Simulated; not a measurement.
# Cm8As8, PBE: a self-consistent calculation at fixed positions

Program: an electronic-structure code (development build), plane waves with its own PAW datasets. The cell is strained, with displaced atoms. It was generated, and needn't be a real material.

## Input

Lengths are in Å, energies in eV and positions fractional. Keys for the starting density, mixing and convergence are left out.

```yaml
crystal:
  lattice:
    - [-5.990506, 0.026503, -0.006385]
    - [-3.012179, 5.86519, 8.631167]
    - [2.965557, 5.899121, -2.915217]
  atoms:
    - { symbol: Cm, position: [0.385093, 0.370783, 0.134202] }
    - { symbol: Cm, position: [0.237029, 0.746258, 0.243001] }
    - { symbol: Cm, position: [0.864442, 0.875996, 0.618764] }
    - { symbol: Cm, position: [0.505823, 0.995101, 0.009375] }
    - { symbol: Cm, position: [0.118529, 0.132742, 0.383013] }
    - { symbol: Cm, position: [0.753247, 0.236201, 0.738316] }
    - { symbol: Cm, position: [0.989371, 0.504537, 0.483907] }
    - { symbol: Cm, position: [0.623504, 0.619548, 0.889796] }
    - { symbol: As, position: [0.968232, 0.991749, 0.994068] }
    - { symbol: As, position: [0.506798, 0.487701, 0.477934] }
    - { symbol: As, position: [0.771871, 0.748903, 0.275131] }
    - { symbol: As, position: [0.629764, 0.130083, 0.384611] }
    - { symbol: As, position: [0.247281, 0.265264, 0.72826] }
    - { symbol: As, position: [0.860731, 0.365614, 0.115296] }
    - { symbol: As, position: [0.127399, 0.619417, 0.886339] }
    - { symbol: As, position: [0.383577, 0.88072, 0.636557] }
kpoints:
  mp_grid: { grid: [4, 2, 3], shift: [0.5, 0.5, 0.0] }
magnetization:
  spin_polarized: false
scf:
  occupations: { method: fermi_dirac }
  lower_state_search: "off"
hamiltonian:
  pseudopotentials: { kind: paw }
  xc: pbe
basis:
  ecutwfc: 420
```

## Result

- Free energy: -168386.5799 eV per cell, -10524.1612 eV per atom (its zero depends on the PAW datasets)
- Energy extrapolated to zero smearing: -168383.8781 eV per cell
- Valence electrons: 264
- k-points at the start of the run: 12
- Spin: not polarised

Electrons near each atom are the smooth valence density's integral over a sphere (radii in Å: Cm 1.40, As 1.40). The spheres may overlap, only waves up to 11 Å⁻¹ are summed, and the values aren't ionic charges.

| Atom | Electrons |
|---|---|
| Cm 1 | 15.50 |
| Cm 2 | 15.44 |
| Cm 3 | 15.47 |
| Cm 4 | 15.44 |
| Cm 5 | 15.46 |
| Cm 6 | 15.48 |
| Cm 7 | 15.48 |
| Cm 8 | 15.41 |
| As 9 | 14.20 |
| As 10 | 14.19 |
| As 11 | 14.28 |
| As 12 | 14.27 |
| As 13 | 14.17 |
| As 14 | 14.20 |
| As 15 | 14.17 |
| As 16 | 14.14 |

Long-wave Fourier components of the smooth valence density, as its integral over the cell times exp(-iG·r), in electrons:

| h k l | d, Å | Re | Im |
|---|---|---|---|
| 0 1 0 | 10.333 | -0.71 | -2.26 |
| 0 0 1 | 6.531 | -3.57 | -4.21 |
| 0 1 1 | 5.897 | -0.46 | 10.6 |
| 1 1 0 | 5.360 | 1.15 | 8.67 |
| 1 0 -1 | 5.322 | -2.29 | 0.30 |
| 0 1 -1 | 5.209 | -2.26 | -0.35 |
| 1 0 0 | 5.206 | 1.00 | 7.62 |
| 1 1 -1 | 5.180 | 3.03 | 3.16 |
| 0 2 0 | 5.166 | -1.30 | 2.66 |
| 1 2 0 | 4.409 | -2.90 | -1.67 |
| 1 -1 -1 | 4.382 | 2.00 | 4.16 |
| 0 2 1 | 4.352 | 3.31 | 2.38 |
| 1 -1 0 | 4.162 | -0.37 | 1.25 |
| 1 2 -1 | 4.154 | -0.79 | -1.82 |

This state isn't known to be the ground state.
